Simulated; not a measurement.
# Ag2F8Au2, PBE: a self-consistent calculation at fixed positions

Program: an electronic-structure code (development build), plane waves with its own PAW datasets. The cell is a slab in vacuum. It was generated, and needn't be a real material.

## Input

Lengths are in Å, energies in eV and positions fractional. Keys for the starting density, mixing and convergence are left out.

```yaml
crystal:
  lattice:
    - [5.697967, 0.0, 0.0]
    - [0.079903, 5.721027, 0.0]
    - [0.0, 0.0, 18.6504972]
  atoms:
    - { symbol: Ag, position: [0.314029, 0.322101, 0.39200904] }
    - { symbol: Ag, position: [0.816118, 0.821372, 0.39212276] }
    - { symbol: F, position: [0.968282, 0.486805, 0.60564989] }
    - { symbol: F, position: [0.476721, 0.646746, 0.60799096] }
    - { symbol: F, position: [0.635882, 0.15047, 0.60693045] }
    - { symbol: F, position: [0.126508, 0.983748, 0.60575806] }
    - { symbol: F, position: [0.141952, 0.989917, 0.46758274] }
    - { symbol: F, position: [0.638937, 0.147649, 0.46953826] }
    - { symbol: F, position: [0.477545, 0.644463, 0.46869226] }
    - { symbol: F, position: [0.983847, 0.502008, 0.46838991] }
    - { symbol: Au, position: [0.799804, 0.320371, 0.5333659] }
    - { symbol: Au, position: [0.307025, 0.823218, 0.53932122] }
kpoints:
  mp_grid: { grid: [3, 3, 1], shift: [0.0, 0.5, 0.0] }
magnetization:
  spin_polarized: false
scf:
  occupations: { method: fermi_dirac }
hamiltonian:
  pseudopotentials: { kind: paw }
  xc: pbe
basis:
  ecutwfc: 420
```

## Result

- Free energy: -47933.5582 eV per cell, -3994.4632 eV per atom (its zero depends on the PAW datasets)
- Energy extrapolated to zero smearing: -47933.4850 eV per cell
- Valence electrons: 132
- k-points at the start of the run: 5
- Spin: not polarised

Electrons near each atom are the smooth valence density's integral over a sphere (radii in Å: Ag 1.40, F 0.96, Au 1.40). The spheres may overlap, only waves up to 11 Å⁻¹ are summed, and the values aren't ionic charges.

| Atom | Electrons |
|---|---|
| Ag 1 | 17.70 |
| Ag 2 | 17.70 |
| F 3 | 6.64 |
| F 4 | 6.65 |
| F 5 | 6.63 |
| F 6 | 6.68 |
| F 7 | 6.73 |
| F 8 | 6.79 |
| F 9 | 6.71 |
| F 10 | 6.70 |
| Au 11 | 18.54 |
| Au 12 | 18.53 |

Long-wave Fourier components of the smooth valence density, as the integral over the cell of the density times exp(-iG·r), in electrons:

| h k l | d, Å | Re | Im |
|---|---|---|---|
| 0 0 1 | 18.651 | -115 | -2.84 |
| 0 0 2 | 9.325 | 71.2 | 3.14 |
| 0 0 3 | 6.217 | -21.1 | -0.37 |
| 0 1 0 | 5.721 | -0.10 | 0.37 |
| 1 0 0 | 5.697 | -0.32 | 0.43 |
| 0 1 1 | 5.470 | -0.31 | 0.05 |
| 0 1 -1 | 5.470 | 0.49 | -0.46 |
| 1 0 1 | 5.449 | 0.17 | -0.91 |
| 1 0 -1 | 5.449 | 0.38 | 0.03 |
| 0 1 2 | 4.877 | 0.54 | -0.72 |
| 0 1 -2 | 4.877 | -0.77 | 0.27 |
| 1 0 2 | 4.862 | -0.12 | 1.25 |
| 1 0 -2 | 4.862 | -0.25 | -0.22 |
| 0 0 4 | 4.663 | -15.2 | -3.73 |

This state isn't known to be the ground state.
